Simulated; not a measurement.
# BPrPd3, PBE +U with spin-orbit coupling: a self-consistent calculation at fixed positions

Program: an electronic-structure code (development build), plane waves with its own PAW datasets. The cell matches entry 1511296 of the Crystallography Open Database, at 1.004 times its volume per atom.

## Input

Lengths are in Å, energies in eV and positions fractional. Keys for the starting density, mixing and convergence are left out.

```yaml
crystal:
  lattice:
    - [4.200052, 0.0, 0.0]
    - [0.0, 4.200052, 0.0]
    - [0.0, 0.0, 4.200052]
  atoms:
    - { symbol: B, position: [0.5, 0.5, 0.5] }
    - { symbol: Pr, position: [0.0, 0.0, 0.0], spin: 2, spin_axis: [0.0, 0.0, 1.0] }
    - { symbol: Pd, position: [0.0, 0.5, 0.5], spin: 1, spin_axis: [0.0, 0.0, 1.0] }
    - { symbol: Pd, position: [0.5, 0.0, 0.5], spin: 1, spin_axis: [0.0, 0.0, 1.0] }
    - { symbol: Pd, position: [0.5, 0.5, 0.0], spin: 1, spin_axis: [0.0, 0.0, 1.0] }
kpoints:
  mp_grid: { grid: [4, 4, 4], shift: [0.5, 0.5, 0.5] }
magnetization:
  noncollinear: true
  spin_orbit: true
scf:
  occupations: { method: gaussian, width: 0.0222 }
hamiltonian:
  pseudopotentials: { kind: paw_fr }
  xc: pbe
  hubbard:
    projectors: all-electron-ortho-atomic
    sites:
      - { species: Pd, l: d, u_eff: 1.75 }
      - { species: Pr, l: f, u_eff: 3.11 }
basis:
  ecutwfc: 420
```

## Result

- Free energy: -28021.2057 eV per cell, -5604.2411 eV per atom (its zero depends on the PAW datasets)
- Energy extrapolated to zero smearing: -28021.2054 eV per cell
- Valence electrons: 70
- k-points at the start of the run: 64 (the crystal's symmetry wasn't imposed)
- Spin: spinor wavefunctions
- Total spin moment of the cell: about (0.0, 0.0, 2.5) μB

Electrons near each atom are the smooth valence density's integral over a sphere (radii in Å: B 1.15, Pr 1.40, Pd 1.40). The spheres may overlap, only waves up to 11 Å⁻¹ are summed, and the values aren't ionic charges. The spin moments are the program's own, under a smooth weight round each atom that overlaps its neighbours', so an atom can show some of a neighbour's spin and they needn't add up to the total.

| Atom | Electrons | Spin moment (x, y, z), μB |
|---|---|---|
| B 1 | 3.30 | 0.00, 0.00, 0.13 |
| Pr 2 | 10.51 | 0.00, 0.00, 1.70 |
| Pd 3 | 17.68 | 0.00, 0.00, 0.12 |
| Pd 4 | 17.68 | 0.00, 0.00, 0.12 |
| Pd 5 | 17.68 | 0.00, 0.00, 0.13 |

Eigenvalues of the Hubbard occupation matrices (spin and orbital together):

- Pr 2 4f: 0.01 0.01 0.01 0.01 0.01 0.02 0.02 0.02 0.02 0.02 0.02 0.05 0.99 0.99
- Pd 3 4d: 0.88 0.88 0.90 0.90 0.93 0.94 0.94 0.94 0.95 0.95
- Pd 4 4d: 0.88 0.88 0.90 0.90 0.93 0.94 0.94 0.94 0.95 0.95
- Pd 5 4d: 0.88 0.88 0.90 0.91 0.93 0.94 0.94 0.95 0.95 0.95

Long-wave Fourier components of the smooth valence density, as its integral over the cell times exp(-iG·r), in electrons:

| h k l | d, Å | Re | Im |
|---|---|---|---|
| 0 0 1 | 4.200 | -8.18 | 0.00 |
| 0 1 0 | 4.200 | -8.17 | 0.00 |
| 1 0 0 | 4.200 | -8.17 | 0.00 |
| 0 1 1 | 2.970 | -4.78 | 0.00 |
| 0 1 -1 | 2.970 | -4.78 | 0.00 |
| 1 0 1 | 2.970 | -4.78 | 0.00 |
| 1 0 -1 | 2.970 | -4.78 | 0.00 |
| 1 1 0 | 2.970 | -4.76 | 0.00 |
| 1 -1 0 | 2.970 | -4.76 | 0.00 |
| 1 1 1 | 2.425 | 31.5 | 0.00 |
| 1 1 -1 | 2.425 | 31.5 | 0.00 |
| 1 -1 1 | 2.425 | 31.5 | 0.00 |
| 1 -1 -1 | 2.425 | 31.5 | 0.00 |
| 0 0 2 | 2.100 | 27.1 | 0.00 |

This state isn't known to be the ground state. An open f shell has many self-consistent states, and a run often ends in a higher one.
